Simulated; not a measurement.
# Co2N3C2, PBEsol: a self-consistent calculation at fixed positions

Program: an electronic-structure code (development build), plane waves with its own PAW datasets. The cell is a crystal's, with a point defect. It was generated, and needn't be a real material.

## Input

Lengths are in Å, energies in eV and positions fractional. Keys for the starting density, mixing and convergence are left out.

```yaml
crystal:
  lattice:
    - [1.681986, 2.872991, -0.040049]
    - [-1.670833, 2.866552, -0.01906]
    - [-0.060362, -0.098142, 9.452209]
  atoms:
    - { symbol: Co, position: [0.007601, 0.994426, 0.499271] }
    - { symbol: Co, position: [0.994794, 0.002535, 0.003248] }
    - { symbol: "N", position: [0.369358, 0.320065, 0.888781] }
    - { symbol: "N", position: [0.640686, 0.69257, 0.119014] }
    - { symbol: "N", position: [0.33085, 0.345397, 0.625227] }
    - { symbol: C, position: [0.664865, 0.67414, 0.245561] }
    - { symbol: C, position: [0.327728, 0.340464, 0.763405] }
kpoints:
  mp_grid: { grid: [6, 6, 2], shift: [0.5, 0.5, 0.5] }
magnetization:
  spin_polarized: false
scf:
  occupations: { method: cold, width: 0.0211 }
  lower_state_search: "off"
hamiltonian:
  pseudopotentials: { kind: paw }
  xc: pbesol
basis:
  ecutwfc: 420
```

## Result

- Free energy: -11807.5053 eV per cell, -1686.7865 eV per atom (its zero depends on the PAW datasets)
- Energy extrapolated to zero smearing: -11807.5051 eV per cell
- Valence electrons: 57
- k-points at the start of the run: 36
- Spin: not polarised

Electrons near each atom are the smooth valence density's integral over a sphere (radii in Å: Co 1.39, N 1.02, C 1.06). The spheres may overlap, only waves up to 11 Å⁻¹ are summed, and the values aren't ionic charges.

| Atom | Electrons |
|---|---|
| Co 1 | 15.95 |
| Co 2 | 16.39 |
| N 3 | 5.35 |
| N 4 | 5.32 |
| N 5 | 5.05 |
| C 6 | 4.29 |
| C 7 | 5.12 |

Long-wave Fourier components of the smooth valence density, as its integral over the cell times exp(-iG·r), in electrons:

| h k l | d, Å | Re | Im |
|---|---|---|---|
| 0 0 1 | 9.450 | 4.21 | 2.77 |
| 0 0 2 | 4.725 | 24.5 | -4.43 |
| 0 0 3 | 3.150 | -2.11 | 2.09 |
| 1 0 0 | 2.899 | 16.7 | -2.86 |
| 0 1 0 | 2.890 | 18.1 | -2.17 |
| 1 1 0 | 2.869 | 18.1 | 3.12 |
| 1 0 -1 | 2.789 | -10.7 | 4.05 |
| 0 1 1 | 2.764 | 8.37 | -0.70 |
| 0 1 -1 | 2.764 | -9.73 | 2.77 |
| 1 1 -1 | 2.761 | 7.92 | -0.40 |
| 1 0 1 | 2.756 | 6.37 | 1.50 |
| 1 1 1 | 2.730 | -10.1 | -2.01 |
| 1 0 -2 | 2.495 | 21.7 | -1.11 |
| 1 1 -2 | 2.475 | 26.7 | -0.78 |

This state isn't known to be the ground state.
